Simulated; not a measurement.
# NaIr4As3, a composed functional: a self-consistent calculation at fixed positions

Program: an electronic-structure code (development build), plane waves with its own PAW datasets. The cell is a known structure type with other elements put in, then strained and with its atoms displaced. It was generated, and needn't be a real material.

## Input

Lengths are in Å, energies in eV and positions fractional. Keys for the starting density, mixing and convergence are left out.

```yaml
crystal:
  lattice:
    - [2.147836, 3.767583, 0.00964]
    - [-2.050292, 3.711265, -0.024779]
    - [0.057908, -2.515911, 10.701699]
  atoms:
    - { symbol: Na, position: [0.514393, 0.495064, 0.495983] }
    - { symbol: Ir, position: [0.042823, 0.116227, 0.280056] }
    - { symbol: Ir, position: [0.908132, 0.929374, 0.715105] }
    - { symbol: Ir, position: [0.338602, 0.328071, 0.907826] }
    - { symbol: Ir, position: [0.712769, 0.70567, 0.09602] }
    - { symbol: As, position: [0.228593, 0.219863, 0.688771] }
    - { symbol: As, position: [0.719368, 0.809482, 0.326971] }
    - { symbol: As, position: [0.97719, 0.031011, 0.007148] }
kpoints:
  mp_grid: { grid: [5, 5, 2], shift: [0.0, 0.0, 0.5] }
magnetization:
  spin_polarized: false
scf:
  occupations: { method: fermi_dirac }
  lower_state_search: "off"
hamiltonian:
  pseudopotentials: { kind: paw }
  xc:
    exchange: { pbe: { weight: 1.0, kappa: 1.246, mu: 0.1858 } }
    correlation: lyp
basis:
  ecutwfc: 420
```

## Result

- Free energy: -63515.9639 eV per cell, -7939.4955 eV per atom (its zero depends on the PAW datasets)
- Energy extrapolated to zero smearing: -63515.8924 eV per cell
- Valence electrons: 122
- k-points at the start of the run: 25
- Spin: not polarised

Electrons near each atom are the smooth valence density's integral over a sphere (radii in Å: Na 1.40, Ir 1.40, As 1.40). The spheres may overlap, only waves up to 11 Å⁻¹ are summed, and the values aren't ionic charges.

| Atom | Electrons |
|---|---|
| Na 1 | 8.27 |
| Ir 2 | 15.84 |
| Ir 3 | 15.87 |
| Ir 4 | 15.85 |
| Ir 5 | 15.82 |
| As 6 | 14.45 |
| As 7 | 14.29 |
| As 8 | 14.18 |

Long-wave Fourier components of the smooth valence density, as its integral over the cell times exp(-iG·r), in electrons:

| h k l | d, Å | Re | Im |
|---|---|---|---|
| 0 0 1 | 10.695 | 14.0 | -0.69 |
| 0 0 2 | 5.348 | -11.2 | -0.15 |
| 1 1 -1 | 3.715 | 20.7 | 2.09 |
| 1 0 0 | 3.683 | 15.6 | 6.92 |
| 1 1 0 | 3.637 | -6.91 | 1.99 |
| 1 0 -1 | 3.597 | -15.7 | 0.61 |
| 0 1 0 | 3.589 | 20.4 | -4.77 |
| 0 0 3 | 3.565 | 33.6 | -4.36 |
| 0 1 -1 | 3.543 | -14.3 | -0.26 |
| 1 1 -2 | 3.394 | 24.8 | 0.92 |
| 1 0 1 | 3.377 | 28.6 | -0.14 |
| 0 1 1 | 3.278 | 22.0 | -2.90 |
| 1 1 1 | 3.224 | -23.1 | 4.77 |
| 1 0 -2 | 3.189 | -22.6 | 7.94 |

This state isn't known to be the ground state.
